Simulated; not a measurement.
# Lu2Si2O7, a composed functional: a self-consistent calculation at fixed positions

Program: an electronic-structure code (development build), plane waves with its own PAW datasets. The cell matches entry 8100597 of the Crystallography Open Database, at 0.998 times its volume per atom.

## Input

Lengths are in Å, energies in eV and positions fractional. Keys for the starting density, mixing and convergence are left out.

```yaml
crystal:
  lattice:
    - [3.37853975, 4.41428552, 0.0]
    - [3.37853975, -4.41428552, 0.0]
    - [0.97801781, 0.0, -4.60516652]
  atoms:
    - { symbol: Lu, position: [0.30718, 0.69282, 0.0] }
    - { symbol: Lu, position: [0.69282, 0.30718, 0.0] }
    - { symbol: Si, position: [0.2196, 0.2196, 0.5879] }
    - { symbol: Si, position: [0.7804, 0.7804, 0.4121] }
    - { symbol: O, position: [0.0, 0.0, 0.5] }
    - { symbol: O, position: [0.3832, 0.3832, 0.2844] }
    - { symbol: O, position: [0.6168, 0.6168, 0.7156] }
    - { symbol: O, position: [0.3877, 0.0857, 0.78] }
    - { symbol: O, position: [0.9143, 0.6123, 0.22] }
    - { symbol: O, position: [0.6123, 0.9143, 0.22] }
    - { symbol: O, position: [0.0857, 0.3877, 0.78] }
kpoints:
  mp_grid: { grid: [4, 4, 4], shift: [0.0, 0.0, 0.5] }
magnetization:
  spin_polarized: false
scf:
  occupations: { method: methfessel_paxton, width: 0.0588 }
  lower_state_search: "off"
hamiltonian:
  pseudopotentials: { kind: paw }
  xc: { exchange: { pbe: 0.54, rpbe: 0.46 }, correlation: lda }
basis:
  ecutwfc: 420
```

## Result

- Free energy: -34996.3448 eV per cell, -3181.4859 eV per atom (its zero depends on the PAW datasets)
- Energy extrapolated to zero smearing: -34996.3448 eV per cell
- Valence electrons: 100
- k-points at the start of the run: 20
- Spin: not polarised

Electrons near each atom are the smooth valence density's integral over a sphere (radii in Å: Lu 1.40, Si 1.40, O 0.95). The spheres may overlap, only waves up to 11 Å⁻¹ are summed, and the values aren't ionic charges.

| Atom | Electrons |
|---|---|
| Lu 1 | 23.06 |
| Lu 2 | 23.06 |
| Si 3 | 7.31 |
| Si 4 | 7.31 |
| O 5 | 6.03 |
| O 6 | 5.95 |
| O 7 | 5.95 |
| O 8 | 5.92 |
| O 9 | 5.92 |
| O 10 | 5.92 |
| O 11 | 5.92 |

Long-wave Fourier components of the smooth valence density, as its integral over the cell times exp(-iG·r), in electrons:

| h k l | d, Å | Re | Im |
|---|---|---|---|
| 0 1 0 | 5.291 | -15.9 | 0.00 |
| 1 0 0 | 5.291 | -15.9 | 0.00 |
| 0 0 1 | 4.605 | 34.1 | 0.00 |
| 1 -1 0 | 4.414 | -17.4 | 0.00 |
| 0 1 1 | 3.801 | -10.8 | 0.00 |
| 1 0 1 | 3.801 | -10.8 | 0.00 |
| 1 1 0 | 3.305 | 20.6 | 0.00 |
| 0 1 -1 | 3.219 | -21.8 | 0.00 |
| 1 0 -1 | 3.219 | -21.8 | 0.00 |
| 1 -1 1 | 3.187 | -36.5 | 0.00 |
| 1 -1 -1 | 3.187 | -36.5 | 0.00 |
| 1 1 1 | 2.996 | 40.0 | 0.00 |
| 1 -2 0 | 2.688 | 25.2 | 0.00 |
| 2 -1 0 | 2.688 | 25.2 | 0.00 |

This state isn't known to be the ground state.
